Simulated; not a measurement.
# SnCoS4Cu2, r2SCAN: a self-consistent calculation at fixed positions

Program: an electronic-structure code (development build), plane waves with its own PAW datasets. The cell is strained, with displaced atoms. It was generated, and needn't be a real material.

## Input

Lengths are in Å, energies in eV and positions fractional. Keys for the starting density, mixing and convergence are left out.

```yaml
crystal:
  lattice:
    - [-1.9e-05, 5.433043, -5.9e-05]
    - [5.43302, -1.9e-05, -0.000178]
    - [2.716678, 2.716571, -5.432029]
  atoms:
    - { symbol: Sn, position: [0.520066, 0.495395, 0.952436] }
    - { symbol: Co, position: [0.015338, 0.056987, 0.955157] }
    - { symbol: S, position: [0.418115, 0.407602, 0.714299] }
    - { symbol: S, position: [0.616727, 0.145787, 0.279825] }
    - { symbol: S, position: [0.918177, 0.912754, 0.765893] }
    - { symbol: S, position: [0.087022, 0.624692, 0.256868] }
    - { symbol: Cu, position: [0.785955, 0.23271, 0.501903] }
    - { symbol: Cu, position: [0.216248, 0.758593, 0.511427] }
kpoints:
  mp_grid: { grid: [4, 4, 4], shift: [0.0, 0.0, 0.5] }
magnetization:
  spin_polarized: false
scf:
  occupations: { method: methfessel_paxton, width: 0.0319 }
  lower_state_search: "off"
hamiltonian:
  pseudopotentials: { kind: paw }
  xc: r2scan
basis:
  ecutwfc: 500
```

## Result

- Free energy: -28055.8459 eV per cell, -3506.9807 eV per atom (its zero depends on the PAW datasets)
- Energy extrapolated to zero smearing: -28055.8457 eV per cell
- Valence electrons: 93
- k-points at the start of the run: 32
- Spin: not polarised

Electrons near each atom are the smooth valence density's integral over a sphere (radii in Å: Sn 1.40, Co 1.39, S 1.32, Cu 1.40). The spheres may overlap, only waves up to 11 Å⁻¹ are summed, and the values aren't ionic charges.

| Atom | Electrons |
|---|---|
| Sn 1 | 12.48 |
| Co 2 | 16.76 |
| S 3 | 5.67 |
| S 4 | 5.38 |
| S 5 | 5.72 |
| S 6 | 5.32 |
| Cu 7 | 18.86 |
| Cu 8 | 18.52 |

Long-wave Fourier components of the smooth valence density, as the integral over the cell of the density times exp(-iG·r), in electrons:

| h k l | d, Å | Re | Im |
|---|---|---|---|
| 0 0 1 | 5.432 | -10.6 | 8.90 |
| 0 1 1 | 4.859 | 1.40 | -2.60 |
| 1 0 1 | 4.859 | -0.14 | 1.01 |
| 1 0 0 | 4.859 | 11.9 | 0.54 |
| 0 1 0 | 4.859 | 5.50 | -5.90 |
| 1 -1 0 | 3.842 | -7.37 | 1.26 |
| 1 1 1 | 3.842 | -8.02 | 3.02 |
| 1 1 2 | 3.137 | 46.9 | -6.75 |
| 1 -1 -1 | 3.137 | 49.6 | -14.6 |
| 1 -1 1 | 3.136 | 47.2 | 16.9 |
| 1 1 0 | 3.136 | 51.5 | 4.64 |
| 0 1 2 | 3.013 | 9.81 | -0.47 |
| 1 0 2 | 3.013 | 6.87 | 2.15 |
| 1 0 -1 | 3.013 | -2.34 | -1.09 |

This state isn't known to be the ground state. Spin polarisation was switched off, and a magnetic state may lie much lower.
